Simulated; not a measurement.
# Li7Cl8, PBE: a self-consistent calculation at fixed positions

Program: an electronic-structure code (development build), plane waves with its own PAW datasets. The cell is a crystal's, with a point defect. It was generated, and needn't be a real material.

## Input

Lengths are in Å, energies in eV and positions fractional. Keys for the starting density, mixing and convergence are left out.

```yaml
crystal:
  lattice:
    - [0.0, 5.13036724, 5.13036724]
    - [5.13036724, 0.0, 5.13036724]
    - [5.13036724, 5.13036724, 0.0]
  atoms:
    - { symbol: Li, position: [0.0, 0.0, 0.5] }
    - { symbol: Li, position: [0.0, 0.5, 0.0] }
    - { symbol: Li, position: [0.0, 0.5, 0.5] }
    - { symbol: Li, position: [0.5, 0.0, 0.0] }
    - { symbol: Li, position: [0.5, 0.0, 0.5] }
    - { symbol: Li, position: [0.5, 0.5, 0.0] }
    - { symbol: Li, position: [0.5, 0.5, 0.5] }
    - { symbol: Cl, position: [0.25, 0.25, 0.25] }
    - { symbol: Cl, position: [0.25, 0.25, 0.75], spin: 0.1667 }
    - { symbol: Cl, position: [0.25, 0.75, 0.25], spin: 0.1667 }
    - { symbol: Cl, position: [0.25, 0.75, 0.75], spin: 0.1667 }
    - { symbol: Cl, position: [0.75, 0.25, 0.25], spin: 0.1667 }
    - { symbol: Cl, position: [0.75, 0.25, 0.75], spin: 0.1667 }
    - { symbol: Cl, position: [0.75, 0.75, 0.25], spin: 0.1667 }
    - { symbol: Cl, position: [0.75, 0.75, 0.75] }
kpoints:
  mp_grid: { grid: [3, 3, 3], shift: [0.0, 0.0, 0.0] }
magnetization:
  spin_polarized: true
scf:
  occupations: { method: fermi_dirac, width: 0.0249 }
hamiltonian:
  pseudopotentials: { kind: paw }
  xc: pbe
basis:
  ecutwfc: 420
```

## Result

- Free energy: -10093.2401 eV per cell, -672.8827 eV per atom (its zero depends on the PAW datasets)
- Energy extrapolated to zero smearing: -10093.2274 eV per cell
- Valence electrons: 77
- k-points at the start of the run: 4
- Spin: collinear
- Total spin moment of the cell: about 1.0 μB

Electrons near each atom are the smooth valence density's integral over a sphere (radii in Å: Li 1.40, Cl 1.28). The spheres may overlap, only waves up to 11 Å⁻¹ are summed, and the values aren't ionic charges. The spin moments are the program's own, from other spheres that don't overlap.

| Atom | Electrons | Spin moment, μB |
|---|---|---|
| Li 1 | 2.64 | 0.00 |
| Li 2 | 2.64 | 0.00 |
| Li 3 | 2.64 | 0.00 |
| Li 4 | 2.64 | 0.00 |
| Li 5 | 2.64 | 0.00 |
| Li 6 | 2.64 | 0.00 |
| Li 7 | 2.67 | 0.00 |
| Cl 8 | 6.25 | 0.04 |
| Cl 9 | 6.20 | 0.12 |
| Cl 10 | 6.20 | 0.12 |
| Cl 11 | 6.20 | 0.12 |
| Cl 12 | 6.20 | 0.12 |
| Cl 13 | 6.20 | 0.12 |
| Cl 14 | 6.20 | 0.12 |
| Cl 15 | 6.25 | 0.04 |

Long-wave Fourier components of the smooth valence density, as its integral over the cell times exp(-iG·r), in electrons:

| h k l | d, Å | Re | Im |
|---|---|---|---|
| 0 0 1 | 5.924 | -2.43 | 0.00 |
| 0 1 0 | 5.924 | -2.43 | 0.00 |
| 1 0 0 | 5.924 | -2.43 | 0.00 |
| 1 1 1 | 5.924 | -2.43 | 0.00 |
| 0 1 1 | 5.130 | -2.27 | 0.00 |
| 1 0 1 | 5.130 | -2.27 | 0.00 |
| 1 1 0 | 5.130 | -2.27 | 0.00 |
| 0 1 -1 | 3.628 | -1.93 | 0.00 |
| 1 0 -1 | 3.628 | -1.93 | 0.00 |
| 1 1 2 | 3.628 | -1.93 | 0.00 |
| 1 -1 0 | 3.628 | -1.93 | 0.00 |
| 1 2 1 | 3.628 | -1.93 | 0.00 |
| 2 1 1 | 3.628 | -1.93 | 0.00 |
| 0 1 2 | 3.094 | -1.82 | 0.00 |

This state isn't known to be the ground state.
